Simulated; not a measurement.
# Fe5Y, r2SCAN: a self-consistent calculation at fixed positions

Program: an electronic-structure code (development build), plane waves with its own PAW datasets. The cell matches entry 1522576 of the Crystallography Open Database, at 1.015 times its volume per atom.

## Input

Lengths are in Å, energies in eV and positions fractional. Keys for the starting density, mixing and convergence are left out.

```yaml
crystal:
  lattice:
    - [4.89441807, 0.0, 0.0]
    - [-2.44720903, 4.23868665, 0.0]
    - [0.0, 0.0, 4.08035675]
  atoms:
    - { symbol: Fe, position: [0.5, 0.0, 0.5] }
    - { symbol: Fe, position: [0.5, 0.5, 0.5] }
    - { symbol: Fe, position: [0.0, 0.5, 0.5] }
    - { symbol: "Y", position: [0.0, 0.0, 0.0] }
    - { symbol: Fe, position: [0.3333, 0.6667, 0.0] }
    - { symbol: Fe, position: [0.6666, 0.3333, 0.0] }
kpoints:
  mp_grid: { grid: [4, 4, 5], shift: [0.0, 0.0, 0.0] }
magnetization:
  spin_polarized: false
scf:
  occupations: { method: gaussian, width: 0.096 }
  lower_state_search: "off"
hamiltonian:
  pseudopotentials: { kind: paw }
  xc: r2scan
basis:
  ecutwfc: 500
```

## Result

- Free energy: -26284.3643 eV per cell, -4380.7274 eV per atom (its zero depends on the PAW datasets)
- Energy extrapolated to zero smearing: -26284.3146 eV per cell
- Valence electrons: 91
- k-points at the start of the run: 21
- Spin: not polarised

Electrons near each atom are the smooth valence density's integral over a sphere (radii in Å: Fe 1.40, Y 1.40). The spheres may overlap, only waves up to 11 Å⁻¹ are summed, and the values aren't ionic charges.

| Atom | Electrons |
|---|---|
| Fe 1 | 16.01 |
| Fe 2 | 16.02 |
| Fe 3 | 16.02 |
| Y 4 | 8.96 |
| Fe 5 | 15.96 |
| Fe 6 | 15.96 |

Long-wave Fourier components of the smooth valence density, as its integral over the cell times exp(-iG·r), in electrons:

| h k l | d, Å | Re | Im |
|---|---|---|---|
| 1 0 0 | 4.239 | -19.5 | 0.00 |
| 1 -1 0 | 4.239 | -19.5 | 0.00 |
| 0 1 0 | 4.239 | -19.5 | 0.00 |
| 0 0 1 | 4.080 | -6.11 | 0.00 |
| 1 0 1 | 2.940 | 5.11 | 0.00 |
| 1 0 -1 | 2.940 | 5.11 | 0.00 |
| 1 -1 1 | 2.940 | 5.11 | 0.00 |
| 1 -1 -1 | 2.940 | 5.11 | 0.00 |
| 0 1 1 | 2.940 | 5.11 | 0.00 |
| 0 1 -1 | 2.940 | 5.11 | 0.00 |
| 2 -1 0 | 2.447 | 13.9 | 0.01 |
| 1 1 0 | 2.447 | 13.9 | 0.01 |
| 1 -2 0 | 2.447 | 13.9 | 0.01 |
| 2 0 0 | 2.119 | 20.8 | -0.01 |

This state isn't known to be the ground state.
